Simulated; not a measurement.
# NdRh3B2, a composed functional: a self-consistent calculation at fixed positions

Program: an electronic-structure code (development build), plane waves with its own PAW datasets. The cell is strained, with displaced atoms. It was generated, and needn't be a real material.

## Input

Lengths are in Å, energies in eV and positions fractional. Keys for the starting density, mixing and convergence are left out.

```yaml
crystal:
  lattice:
    - [5.393283, -0.060735, 0.060389]
    - [-2.749239, 4.720792, 0.019078]
    - [0.034451, 0.032457, 3.063464]
  atoms:
    - { symbol: Nd, position: [0.964731, 0.958303, 0.052425] }
    - { symbol: Rh, position: [0.492707, 0.98759, 0.522772] }
    - { symbol: Rh, position: [0.536086, 0.510354, 0.454938] }
    - { symbol: Rh, position: [0.987327, 0.49301, 0.520499] }
    - { symbol: B, position: [0.283405, 0.648942, 0.009045] }
    - { symbol: B, position: [0.62964, 0.315131, 0.064351] }
kpoints:
  mp_grid: { grid: [4, 4, 6], shift: [0.0, 0.0, 0.0] }
magnetization:
  spin_polarized: false
scf:
  occupations: { method: fermi_dirac }
  lower_state_search: "off"
hamiltonian:
  pseudopotentials: { kind: paw }
  xc:
    exchange: { pbe: { weight: 1.0, kappa: 1.01, mu: 0.273 } }
    correlation: pbe
basis:
  ecutwfc: 420
```

## Result

- Free energy: -27047.9430 eV per cell, -4507.9905 eV per atom (its zero depends on the PAW datasets)
- Energy extrapolated to zero smearing: -27047.6833 eV per cell
- Valence electrons: 71
- k-points at the start of the run: 52
- Spin: not polarised

Electrons near each atom are the smooth valence density's integral over a sphere (radii in Å: Nd 1.40, Rh 1.40, B 1.15). The spheres may overlap, only waves up to 11 Å⁻¹ are summed, and the values aren't ionic charges.

| Atom | Electrons |
|---|---|
| Nd 1 | 11.78 |
| Rh 2 | 16.71 |
| Rh 3 | 16.88 |
| Rh 4 | 16.86 |
| B 5 | 3.09 |
| B 6 | 3.44 |

Long-wave Fourier components of the smooth valence density, as its integral over the cell times exp(-iG·r), in electrons:

| h k l | d, Å | Re | Im |
|---|---|---|---|
| 1 -1 0 | 4.721 | -6.47 | -3.10 |
| 0 1 0 | 4.689 | -6.48 | 3.73 |
| 1 0 0 | 4.628 | -5.82 | 5.22 |
| 0 0 1 | 3.062 | -22.9 | -3.00 |
| 1 -2 0 | 2.731 | -2.09 | 0.39 |
| 2 -1 0 | 2.696 | -1.47 | 4.79 |
| 1 1 0 | 2.678 | -3.05 | -1.66 |
| 1 0 1 | 2.590 | 13.9 | -0.47 |
| 0 1 1 | 2.590 | 13.0 | 1.68 |
| 1 -1 1 | 2.580 | 12.6 | -5.44 |
| 1 -1 -1 | 2.558 | 14.2 | 7.70 |
| 0 1 -1 | 2.539 | 12.3 | -1.00 |
| 1 0 -1 | 2.519 | 11.1 | -2.60 |
| 2 -2 0 | 2.360 | 28.4 | -3.27 |

This state isn't known to be the ground state.
